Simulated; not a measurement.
# O4Na4Cu4, PBE +U: a self-consistent calculation at fixed positions

Program: an electronic-structure code (development build), plane waves with its own PAW datasets. The cell matches entry 1527531 of the Crystallography Open Database, at 1.032 times its volume per atom.

## Input

Lengths are in Å, energies in eV and positions fractional. Keys for the starting density, mixing and convergence are left out.

```yaml
crystal:
  lattice:
    - [-4.48113196, 4.48113196, 2.35928819]
    - [4.48113196, -4.48113196, 2.35928819]
    - [4.48113196, 4.48113196, -2.35928819]
  atoms:
    - { symbol: O, position: [0.75, 0.93, 0.18] }
    - { symbol: O, position: [0.07, 0.25, 0.82] }
    - { symbol: O, position: [0.75, 0.57, 0.82] }
    - { symbol: O, position: [0.43, 0.25, 0.18] }
    - { symbol: Na, position: [0.25, 0.43, 0.18] }
    - { symbol: Na, position: [0.57, 0.75, 0.82] }
    - { symbol: Na, position: [0.25, 0.07, 0.82] }
    - { symbol: Na, position: [0.93, 0.75, 0.18] }
    - { symbol: Cu, position: [0.897, 0.1, 0.497] }
    - { symbol: Cu, position: [0.9, 0.397, 0.797] }
    - { symbol: Cu, position: [0.603, 0.4, 0.503] }
    - { symbol: Cu, position: [0.6, 0.103, 0.203] }
kpoints:
  mp_grid: { grid: [4, 4, 3], shift: [0.0, 0.0, 0.5] }
magnetization:
  spin_polarized: true
scf:
  occupations: { method: fermi_dirac }
hamiltonian:
  pseudopotentials: { kind: paw }
  xc: pbe
  hubbard:
    projectors: all-electron-ortho-atomic
    sites: [{ species: Cu, l: d, u_eff: 6.26 }]
basis:
  ecutwfc: 420
```

## Result

- Free energy: -34713.5565 eV per cell, -2892.7964 eV per atom (its zero depends on the PAW datasets)
- Energy extrapolated to zero smearing: -34713.5564 eV per cell
- Valence electrons: 136
- k-points at the start of the run: 26
- Spin: collinear, with every site's spin moment under 0.01 μB

Electrons near each atom are the smooth valence density's integral over a sphere (radii in Å: O 0.95, Na 1.40, Cu 1.40). The spheres may overlap, only waves up to 11 Å⁻¹ are summed, and the values aren't ionic charges.

| Atom | Electrons |
|---|---|
| O 1 | 5.56 |
| O 2 | 5.56 |
| O 3 | 5.56 |
| O 4 | 5.56 |
| Na 5 | 8.48 |
| Na 6 | 8.48 |
| Na 7 | 8.48 |
| Na 8 | 8.48 |
| Cu 9 | 18.51 |
| Cu 10 | 18.51 |
| Cu 11 | 18.51 |
| Cu 12 | 18.51 |

Long-wave Fourier components of the smooth valence density, as the integral over the cell of the density times exp(-iG·r), in electrons:

| h k l | d, Å | Re | Im |
|---|---|---|---|
| 0 0 1 | 6.337 | -1.27 | 0.00 |
| 1 -1 0 | 6.337 | -1.27 | 0.00 |
| 1 -1 1 | 4.481 | -9.85 | 0.00 |
| 1 -1 -1 | 4.481 | -9.85 | 0.00 |
| 0 1 0 | 4.175 | 0.00 | -36.6 |
| 0 1 -1 | 4.175 | 0.00 | 36.6 |
| 1 0 0 | 4.175 | 0.00 | 36.6 |
| 1 0 -1 | 4.175 | 0.00 | -36.6 |
| 0 0 2 | 3.169 | -24.2 | 0.00 |
| 2 -2 0 | 3.169 | -24.2 | 0.00 |
| 0 1 1 | 3.055 | 0.00 | -6.11 |
| 0 1 -2 | 3.055 | 0.00 | 4.96 |
| 1 0 1 | 3.055 | 0.00 | 4.96 |
| 1 0 -2 | 3.055 | 0.00 | -6.11 |

This state isn't known to be the ground state.
